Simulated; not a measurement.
# S8Mo6Yb, PBE: a self-consistent calculation at fixed positions

Program: an electronic-structure code (development build), plane waves with its own PAW datasets. The cell is strained, with displaced atoms. It was generated, and needn't be a real material.

## Input

Lengths are in Å, energies in eV and positions fractional. Keys for the starting density, mixing and convergence are left out.

```yaml
crystal:
  lattice:
    - [6.633718, -0.058214, -0.015528]
    - [0.014261, 6.699653, -0.014768]
    - [0.056317, 0.057177, 6.694947]
  atoms:
    - { symbol: S, position: [0.250131, 0.224532, 0.232174] }
    - { symbol: S, position: [0.753544, 0.77639, 0.754348] }
    - { symbol: S, position: [0.400877, 0.126865, 0.745747] }
    - { symbol: S, position: [0.748653, 0.375382, 0.133535] }
    - { symbol: S, position: [0.12042, 0.751556, 0.377385] }
    - { symbol: S, position: [0.64288, 0.888673, 0.261311] }
    - { symbol: S, position: [0.271103, 0.626337, 0.87761] }
    - { symbol: S, position: [0.885822, 0.251533, 0.61219] }
    - { symbol: Mo, position: [0.237251, 0.428056, 0.558995] }
    - { symbol: Mo, position: [0.561414, 0.225562, 0.417783] }
    - { symbol: Mo, position: [0.430796, 0.55189, 0.243249] }
    - { symbol: Mo, position: [0.768042, 0.573936, 0.437788] }
    - { symbol: Mo, position: [0.417478, 0.768697, 0.573619] }
    - { symbol: Mo, position: [0.588244, 0.429386, 0.771991] }
    - { symbol: Yb, position: [0.997963, 0.994838, 0.98654] }
kpoints:
  mp_grid: { grid: [3, 3, 3], shift: [0.5, 0.5, 0.5] }
magnetization:
  spin_polarized: false
scf:
  occupations: { method: fermi_dirac }
  lower_state_search: "off"
hamiltonian:
  pseudopotentials: { kind: paw }
  xc: pbe
basis:
  ecutwfc: 420
```

## Result

- Free energy: -50759.9396 eV per cell, -3383.9960 eV per atom (its zero depends on the PAW datasets)
- Energy extrapolated to zero smearing: -50759.7907 eV per cell
- Valence electrons: 156
- k-points at the start of the run: 14
- Spin: not polarised

Electrons near each atom are the smooth valence density's integral over a sphere (radii in Å: S 1.32, Mo 1.40, Yb 1.40). The spheres may overlap, only waves up to 11 Å⁻¹ are summed, and the values aren't ionic charges.

| Atom | Electrons |
|---|---|
| S 1 | 5.44 |
| S 2 | 5.42 |
| S 3 | 5.45 |
| S 4 | 5.47 |
| S 5 | 5.43 |
| S 6 | 5.38 |
| S 7 | 5.43 |
| S 8 | 5.41 |
| Mo 9 | 12.82 |
| Mo 10 | 12.91 |
| Mo 11 | 12.86 |
| Mo 12 | 12.82 |
| Mo 13 | 12.84 |
| Mo 14 | 12.75 |
| Yb 15 | 21.90 |

Long-wave Fourier components of the smooth valence density, as the integral over the cell of the density times exp(-iG·r), in electrons:

| h k l | d, Å | Re | Im |
|---|---|---|---|
| 0 1 0 | 6.699 | -17.7 | -0.76 |
| 0 0 1 | 6.695 | -20.7 | 0.44 |
| 1 0 0 | 6.634 | -19.7 | 0.99 |
| 0 1 1 | 4.751 | 29.3 | 1.71 |
| 1 -1 0 | 4.730 | 26.1 | -2.28 |
| 1 0 1 | 4.727 | 30.2 | 3.28 |
| 0 1 -1 | 4.721 | 29.0 | -2.32 |
| 1 0 -1 | 4.698 | 26.9 | -0.41 |
| 1 1 0 | 4.698 | 31.9 | 2.87 |
| 1 -1 -1 | 3.863 | 24.0 | -0.52 |
| 1 -1 1 | 3.863 | 22.0 | -1.43 |
| 1 1 1 | 3.862 | 27.2 | 2.31 |
| 1 1 -1 | 3.830 | 20.3 | -1.93 |
| 0 2 0 | 3.350 | 12.0 | 1.98 |

This state isn't known to be the ground state.
